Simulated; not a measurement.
# Os3Ho3Ga9, PBE: a self-consistent calculation at fixed positions

Program: an electronic-structure code (development build), plane waves with its own PAW datasets. The cell is disordered. It was generated, and needn't be a real material.

## Input

Lengths are in Å, energies in eV and positions fractional. Keys for the starting density, mixing and convergence are left out.

```yaml
crystal:
  lattice:
    - [6.367785, -0.400814, 0.193439]
    - [0.157355, 7.051423, -0.69712]
    - [0.046581, -1.423717, 6.4714]
  atoms:
    - { symbol: Os, position: [0.243039, 0.247747, 0.700613] }
    - { symbol: Os, position: [0.050382, 0.715231, 0.431027] }
    - { symbol: Os, position: [0.448528, 0.82566, 0.400577] }
    - { symbol: Ho, position: [0.462135, 0.204089, 0.286011] }
    - { symbol: Ho, position: [0.81268, 0.083857, 0.571096] }
    - { symbol: Ho, position: [0.947255, 0.577365, 0.809245] }
    - { symbol: Ga, position: [0.235289, 0.841072, 0.08974] }
    - { symbol: Ga, position: [0.73202, 0.593738, 0.197121] }
    - { symbol: Ga, position: [0.101858, 0.957694, 0.815724] }
    - { symbol: Ga, position: [0.925588, 0.263983, 0.996996] }
    - { symbol: Ga, position: [0.569007, 0.321658, 0.921715] }
    - { symbol: Ga, position: [0.872176, 0.37961, 0.374525] }
    - { symbol: Ga, position: [0.522707, 0.513694, 0.68042] }
    - { symbol: Ga, position: [0.793457, 0.949054, 0.074684] }
    - { symbol: Ga, position: [0.241402, 0.462952, 0.118902] }
kpoints:
  mp_grid: { grid: [3, 3, 3], shift: [0.5, 0.0, 0.5] }
magnetization:
  spin_polarized: false
scf:
  occupations: { method: fermi_dirac }
  lower_state_search: "off"
hamiltonian:
  pseudopotentials: { kind: paw }
  xc: pbe
basis:
  ecutwfc: 420
```

## Result

- Free energy: -102147.9553 eV per cell, -6809.8637 eV per atom (its zero depends on the PAW datasets)
- Energy extrapolated to zero smearing: -102146.9696 eV per cell
- Valence electrons: 228
- k-points at the start of the run: 14
- Spin: not polarised

Electrons near each atom are the smooth valence density's integral over a sphere (radii in Å: Os 1.40, Ho 1.40, Ga 1.40). The spheres may overlap, only waves up to 11 Å⁻¹ are summed, and the values aren't ionic charges.

| Atom | Electrons |
|---|---|
| Os 1 | 14.81 |
| Os 2 | 14.87 |
| Os 3 | 14.66 |
| Ho 4 | 19.10 |
| Ho 5 | 19.11 |
| Ho 6 | 19.16 |
| Ga 7 | 12.17 |
| Ga 8 | 12.42 |
| Ga 9 | 12.43 |
| Ga 10 | 12.60 |
| Ga 11 | 12.50 |
| Ga 12 | 12.39 |
| Ga 13 | 12.02 |
| Ga 14 | 12.04 |
| Ga 15 | 12.26 |

Long-wave Fourier components of the smooth valence density, as its integral over the cell times exp(-iG·r), in electrons:

| h k l | d, Å | Re | Im |
|---|---|---|---|
| 0 1 0 | 6.736 | -10.4 | -15.5 |
| 1 0 0 | 6.373 | 16.7 | 9.08 |
| 0 0 1 | 6.296 | 3.95 | -5.25 |
| 0 1 -1 | 5.527 | -21.4 | -1.36 |
| 1 -1 0 | 4.699 | -10.0 | -21.0 |
| 1 0 1 | 4.568 | 11.3 | 18.8 |
| 1 1 0 | 4.563 | 9.18 | 12.9 |
| 1 0 -1 | 4.395 | 7.62 | -27.9 |
| 1 -1 1 | 4.301 | 9.96 | 16.9 |
| 1 1 -1 | 4.061 | 1.48 | -11.5 |
| 0 1 1 | 4.023 | 0.95 | -6.95 |
| 0 2 -1 | 3.444 | -3.67 | 0.76 |
| 1 1 1 | 3.413 | 3.79 | 12.2 |
| 1 -1 -1 | 3.391 | 6.56 | -30.1 |

This state isn't known to be the ground state.
